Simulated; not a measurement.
# Co4As4, HSE06: a self-consistent calculation at fixed positions

Program: an electronic-structure code (development build), plane waves with its own PAW datasets. The cell is strained, with displaced atoms. It was generated, and needn't be a real material.

## Input

Lengths are in Å, energies in eV and positions fractional. Keys for the starting density, mixing and convergence are left out.

```yaml
crystal:
  lattice:
    - [5.901993, 0.034298, 0.01301]
    - [0.030926, 5.304949, 0.014528]
    - [0.007665, 0.009493, 3.456577]
  atoms:
    - { symbol: Co, position: [0.23463, 0.007346, 0.231647] }
    - { symbol: Co, position: [0.749034, 0.999629, 0.726217] }
    - { symbol: Co, position: [0.755565, 0.515574, 0.717816] }
    - { symbol: Co, position: [0.240178, 0.478986, 0.217035] }
    - { symbol: As, position: [0.603506, 0.256258, 0.296868] }
    - { symbol: As, position: [0.375137, 0.763869, 0.750725] }
    - { symbol: As, position: [0.118586, 0.244067, 0.74906] }
    - { symbol: As, position: [0.88625, 0.77075, 0.251211] }
kpoints:
  mp_grid: { grid: [2, 2, 4], shift: [0, 0, 0] }
magnetization:
  spin_polarized: false
scf:
  occupations: { method: methfessel_paxton, width: 0.0221 }
hamiltonian:
  pseudopotentials: { kind: paw }
  xc: hse06
basis:
  ecutwfc: 420
```

## Result

The hybrid ran on the mesh above. Its free energy and density were then corrected to a 3×4×5 mesh, by adding the change that a PBE run showed between the two meshes.

- Free energy: -39924.1461 eV per cell, -4990.5183 eV per atom (its zero depends on the PAW datasets)
- Valence electrons: 128
- k-points at the start of the run: 12
- Spin: not polarised

Electrons near each atom are the smooth valence density's integral over a sphere (radii in Å: Co 1.39, As 1.40). The spheres may overlap, only waves up to 11 Å⁻¹ are summed, and the values aren't ionic charges.

| Atom | Electrons |
|---|---|
| Co 1 | 17.46 |
| Co 2 | 17.37 |
| Co 3 | 17.16 |
| Co 4 | 17.25 |
| As 5 | 14.42 |
| As 6 | 14.32 |
| As 7 | 14.58 |
| As 8 | 14.51 |

Long-wave Fourier components of the smooth valence density, as the integral over the cell of the density times exp(-iG·r), in electrons:

| h k l | d, Å | Re | Im |
|---|---|---|---|
| 1 0 0 | 5.902 | 2.75 | -1.54 |
| 0 1 0 | 5.305 | 2.98 | -1.33 |
| 1 1 0 | 3.968 | -3.15 | 0.79 |
| 1 -1 0 | 3.923 | 5.21 | -1.36 |
| 0 0 1 | 3.457 | -3.68 | 0.41 |
| 1 0 1 | 2.988 | -21.2 | -11.7 |
| 1 0 -1 | 2.977 | 25.9 | -9.07 |
| 2 0 0 | 2.951 | -45.0 | -2.94 |
| 0 1 1 | 2.903 | -3.41 | 2.42 |
| 0 1 -1 | 2.889 | 2.67 | 2.00 |
| 0 2 0 | 2.652 | 10.5 | 3.82 |
| 1 1 1 | 2.615 | 25.8 | -1.05 |
| 1 1 -1 | 2.597 | -29.0 | 0.12 |
| 1 -1 -1 | 2.595 | 27.1 | 8.02 |

This state isn't known to be the ground state. Spin polarisation was switched off, and a magnetic state may lie much lower.
